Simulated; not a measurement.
# CPr, r2SCAN +U: a self-consistent calculation at fixed positions

Program: an electronic-structure code (development build), plane waves with its own PAW datasets. The cell is a known structure type with other elements put in, at an estimated volume. It was generated, and needn't be a real material.

## Input

Lengths are in Å, energies in eV and positions fractional. Keys for the starting density, mixing and convergence are left out.

```yaml
crystal:
  lattice:
    - [0.0, 2.551183, 2.551183]
    - [2.551183, 0.0, 2.551183]
    - [2.551183, 2.551183, 0.0]
  atoms:
    - { symbol: C, position: [0.5, 0.5, 0.5] }
    - { symbol: Pr, position: [0.0, 0.0, 0.0] }
kpoints:
  mp_grid: { grid: [6, 6, 6], shift: [0.0, 0.0, 0.0] }
magnetization:
  spin_polarized: false
scf:
  occupations: { method: cold, width: 0.0507 }
hamiltonian:
  pseudopotentials: { kind: paw }
  xc: r2scan
  hubbard:
    projectors: all-electron-ortho-atomic
    sites: [{ species: Pr, l: f, u_eff: 2.74 }]
basis:
  ecutwfc: 500
```

## Result

- Free energy: -7197.8896 eV per cell, -3598.9448 eV per atom (its zero depends on the PAW datasets)
- Energy extrapolated to zero smearing: -7197.8900 eV per cell
- Valence electrons: 17
- k-points at the start of the run: 112 (the crystal's symmetry wasn't imposed)
- Spin: not polarised

Electrons near each atom are the smooth valence density's integral over a sphere (radii in Å: C 1.06, Pr 1.40). The spheres may overlap, only waves up to 11 Å⁻¹ are summed, and the values aren't ionic charges.

| Atom | Electrons |
|---|---|
| C 1 | 3.67 |
| Pr 2 | 10.53 |

Eigenvalues of the Hubbard occupation matrices (for one spin):

- Pr 2 4f: 0.01 0.02 0.02 0.02 0.05 0.05 0.84

Long-wave Fourier components of the smooth valence density, as its integral over the cell times exp(-iG·r), in electrons:

| h k l | d, Å | Re | Im |
|---|---|---|---|
| 0 1 0 | 2.946 | 2.96 | 0.00 |
| 1 0 0 | 2.946 | 2.99 | 0.00 |
| 1 1 1 | 2.946 | 2.99 | 0.00 |
| 0 0 1 | 2.946 | 2.99 | 0.00 |
| 0 1 1 | 2.551 | 6.22 | 0.00 |
| 1 0 1 | 2.551 | 6.22 | 0.00 |
| 1 1 0 | 2.551 | 6.22 | 0.00 |
| 1 2 1 | 1.804 | 2.37 | 0.00 |
| 1 -1 0 | 1.804 | 2.37 | 0.00 |
| 2 1 1 | 1.804 | 2.38 | 0.00 |
| 0 1 -1 | 1.804 | 2.37 | 0.00 |
| 1 0 -1 | 1.804 | 2.38 | 0.00 |
| 1 1 2 | 1.804 | 2.38 | 0.00 |
| 0 2 1 | 1.538 | 0.19 | 0.00 |

This state isn't known to be the ground state.
